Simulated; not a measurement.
# SrAu5, PBE with spin-orbit coupling: a self-consistent calculation at fixed positions

Program: an electronic-structure code (development build), plane waves with its own PAW datasets. The cell matches entry 1510572 of the Crystallography Open Database, at 1.046 times its volume per atom.

## Input

Lengths are in Å, energies in eV and positions fractional. Keys for the starting density, mixing and convergence are left out.

```yaml
crystal:
  lattice:
    - [2.855647, 4.94612, 0.0]
    - [-2.855647, 4.94612, 0.0]
    - [0.0, 0.0, 4.685149]
  atoms:
    - { symbol: Sr, position: [0.0, 0.0, 0.0] }
    - { symbol: Au, position: [0.3333, 0.3334, 0.0] }
    - { symbol: Au, position: [0.6666, 0.6667, 0.0] }
    - { symbol: Au, position: [0.5, 0.5, 0.5] }
    - { symbol: Au, position: [0.5, 0.0, 0.5] }
    - { symbol: Au, position: [0.0, 0.5, 0.5] }
kpoints:
  mp_grid: { grid: [4, 4, 4], shift: [0.0, 0.0, 0.5] }
magnetization:
  noncollinear: true
  spin_orbit: true
scf:
  occupations: { method: fermi_dirac }
hamiltonian:
  pseudopotentials: { kind: paw_fr }
  xc: pbe
basis:
  ecutwfc: 420
```

## Result

- Free energy: -69481.5308 eV per cell, -11580.2551 eV per atom (its zero depends on the PAW datasets)
- Energy extrapolated to zero smearing: -69481.4805 eV per cell
- Valence electrons: 105
- k-points at the start of the run: 14
- Spin: spinor wavefunctions, with every site's spin moment under 0.01 μB

Electrons near each atom are the smooth valence density's integral over a sphere (radii in Å: Sr 1.40, Au 1.40). The spheres may overlap, only waves up to 11 Å⁻¹ are summed, and the values aren't ionic charges.

| Atom | Electrons |
|---|---|
| Sr 1 | 7.97 |
| Au 2 | 17.81 |
| Au 3 | 17.81 |
| Au 4 | 17.81 |
| Au 5 | 17.81 |
| Au 6 | 17.81 |

Long-wave Fourier components of the smooth valence density, as its integral over the cell times exp(-iG·r), in electrons:

| h k l | d, Å | Re | Im |
|---|---|---|---|
| 0 1 0 | 4.946 | -24.4 | 0.00 |
| 1 0 0 | 4.946 | -24.4 | 0.00 |
| 1 1 0 | 4.946 | -24.4 | 0.00 |
| 0 0 1 | 4.685 | -8.49 | 0.00 |
| 0 1 1 | 3.401 | 5.25 | 0.00 |
| 0 1 -1 | 3.401 | 5.25 | 0.00 |
| 1 0 1 | 3.401 | 5.25 | 0.00 |
| 1 0 -1 | 3.401 | 5.25 | 0.00 |
| 1 1 1 | 3.401 | 5.26 | 0.00 |
| 1 1 -1 | 3.401 | 5.26 | 0.00 |
| 1 -1 0 | 2.856 | 15.4 | 0.01 |
| 1 2 0 | 2.856 | 15.4 | -0.01 |
| 2 1 0 | 2.856 | 15.4 | 0.01 |
| 0 2 0 | 2.473 | 22.6 | 0.01 |

This state isn't known to be the ground state.
